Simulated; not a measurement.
# W2Se3, a composed functional: a self-consistent calculation at fixed positions

Program: an electronic-structure code (development build), plane waves with its own PAW datasets. The cell is a crystal's, with a point defect. It was generated, and needn't be a real material.

## Input

Lengths are in Å, energies in eV and positions fractional. Keys for the starting density, mixing and convergence are left out.

```yaml
crystal:
  lattice:
    - [3.311777, 0.022485, -0.069429]
    - [-1.636416, 2.788942, 0.080553]
    - [-0.274162, 0.209007, 12.794157]
  atoms:
    - { symbol: W, position: [0.340087, 0.694505, 0.261046] }
    - { symbol: W, position: [0.666808, 0.306232, 0.756069] }
    - { symbol: Se, position: [0.350203, 0.71664, 0.628594] }
    - { symbol: Se, position: [0.673948, 0.31349, 0.116884] }
    - { symbol: Se, position: [0.695807, 0.399403, 0.38477] }
kpoints:
  mp_grid: { grid: [6, 6, 2], shift: [0.0, 0.5, 0.5] }
magnetization:
  spin_polarized: false
scf:
  occupations: { method: fermi_dirac }
  lower_state_search: "off"
hamiltonian:
  pseudopotentials: { kind: paw }
  xc: { exchange: { rpw86: 0.66, b88: 0.34 }, correlation: pbe }
basis:
  ecutwfc: 420
```

## Result

- Free energy: -37375.8134 eV per cell, -7475.1627 eV per atom (its zero depends on the PAW datasets)
- Energy extrapolated to zero smearing: -37375.7969 eV per cell
- Valence electrons: 76
- k-points at the start of the run: 36
- Spin: not polarised

Electrons near each atom are the smooth valence density's integral over a sphere (radii in Å: W 1.40, Se 1.40). The spheres may overlap, only waves up to 11 Å⁻¹ are summed, and the values aren't ionic charges.

| Atom | Electrons |
|---|---|
| W 1 | 12.58 |
| W 2 | 12.23 |
| Se 3 | 15.30 |
| Se 4 | 15.08 |
| Se 5 | 15.39 |

Long-wave Fourier components of the smooth valence density, as its integral over the cell times exp(-iG·r), in electrons:

| h k l | d, Å | Re | Im |
|---|---|---|---|
| 0 0 1 | 12.780 | -11.3 | -9.47 |
| 0 0 2 | 6.390 | -21.1 | -12.0 |
| 0 0 3 | 4.260 | 10.4 | -12.8 |
| 0 0 4 | 3.195 | -17.9 | -1.75 |
| 1 0 0 | 2.867 | -21.8 | 10.8 |
| 1 -1 0 | 2.830 | -25.1 | -10.0 |
| 1 0 -1 | 2.810 | -3.86 | 4.46 |
| 0 1 0 | 2.799 | -19.2 | -5.38 |
| 1 -1 -1 | 2.795 | 9.48 | -5.59 |
| 1 0 1 | 2.786 | 10.8 | 7.16 |
| 0 1 1 | 2.753 | -0.54 | -3.34 |
| 1 -1 1 | 2.733 | -4.84 | -2.94 |
| 0 1 -1 | 2.715 | 10.3 | -16.4 |
| 1 -1 -2 | 2.640 | -1.85 | -11.9 |

This state isn't known to be the ground state.
